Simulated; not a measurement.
# O4K2F2S2, a composed functional: a self-consistent calculation at fixed positions

Program: an electronic-structure code (development build), plane waves with its own PAW datasets. The cell is strained, with displaced atoms. It was generated, and needn't be a real material.

## Input

Lengths are in Å, energies in eV and positions fractional. Keys for the starting density, mixing and convergence are left out.

```yaml
crystal:
  lattice:
    - [7.152296, 0.005302, 0.011926]
    - [0.004313, 5.656844, 0.042824]
    - [-1.449683, 0.032471, 4.472629]
  atoms:
    - { symbol: O, position: [0.684072, 0.053226, 0.334609] }
    - { symbol: O, position: [0.316422, 0.546184, 0.659135] }
    - { symbol: O, position: [0.313696, 0.951835, 0.666208] }
    - { symbol: O, position: [0.697623, 0.472844, 0.347797] }
    - { symbol: K, position: [0.290764, 0.236578, 0.157046] }
    - { symbol: K, position: [0.703363, 0.743663, 0.847266] }
    - { symbol: F, position: [0.890098, 0.272816, 0.775564] }
    - { symbol: F, position: [0.11192, 0.760193, 0.236569] }
    - { symbol: S, position: [0.836381, 0.262611, 0.422681] }
    - { symbol: S, position: [0.175542, 0.757267, 0.57027] }
kpoints:
  mp_grid: { grid: [3, 3, 4], shift: [0.0, 0.5, 0.5] }
magnetization:
  spin_polarized: false
scf:
  occupations: { method: fermi_dirac }
  lower_state_search: "off"
hamiltonian:
  pseudopotentials: { kind: paw }
  xc: { exchange: { slater: 0.82, rpbe: 0.18 }, correlation: lda }
basis:
  ecutwfc: 420
```

## Result

- Free energy: -8608.8194 eV per cell, -860.8819 eV per atom (its zero depends on the PAW datasets)
- Energy extrapolated to zero smearing: -8608.8194 eV per cell
- Valence electrons: 68
- k-points at the start of the run: 18
- Spin: not polarised

Electrons near each atom are the smooth valence density's integral over a sphere (radii in Å: O 0.95, K 1.40, F 0.96, S 1.32). The spheres may overlap, only waves up to 11 Å⁻¹ are summed, and the values aren't ionic charges.

| Atom | Electrons |
|---|---|
| O 1 | 5.74 |
| O 2 | 5.82 |
| O 3 | 5.92 |
| O 4 | 5.83 |
| K 5 | 7.80 |
| K 6 | 7.81 |
| F 7 | 6.81 |
| F 8 | 6.90 |
| S 9 | 7.79 |
| S 10 | 8.79 |

Long-wave Fourier components of the smooth valence density, as its integral over the cell times exp(-iG·r), in electrons:

| h k l | d, Å | Re | Im |
|---|---|---|---|
| 1 0 0 | 6.807 | 1.90 | -0.15 |
| 0 1 0 | 5.656 | -0.61 | 0.57 |
| 0 0 1 | 4.475 | -9.31 | -0.07 |
| 1 0 -1 | 4.412 | -1.30 | 0.99 |
| 1 1 0 | 4.364 | 6.19 | -3.04 |
| 1 -1 0 | 4.338 | -7.67 | -1.63 |
| 0 1 1 | 3.535 | -4.65 | -2.16 |
| 1 -1 -1 | 3.497 | 23.7 | 1.02 |
| 0 1 -1 | 3.484 | 6.02 | 0.98 |
| 1 1 -1 | 3.460 | -23.9 | -0.15 |
| 2 0 0 | 3.404 | -24.0 | 0.36 |
| 1 0 1 | 3.303 | 1.99 | -0.28 |
| 2 0 -1 | 3.228 | 19.7 | -0.70 |
| 2 1 0 | 2.924 | 16.1 | -1.96 |

This state isn't known to be the ground state.
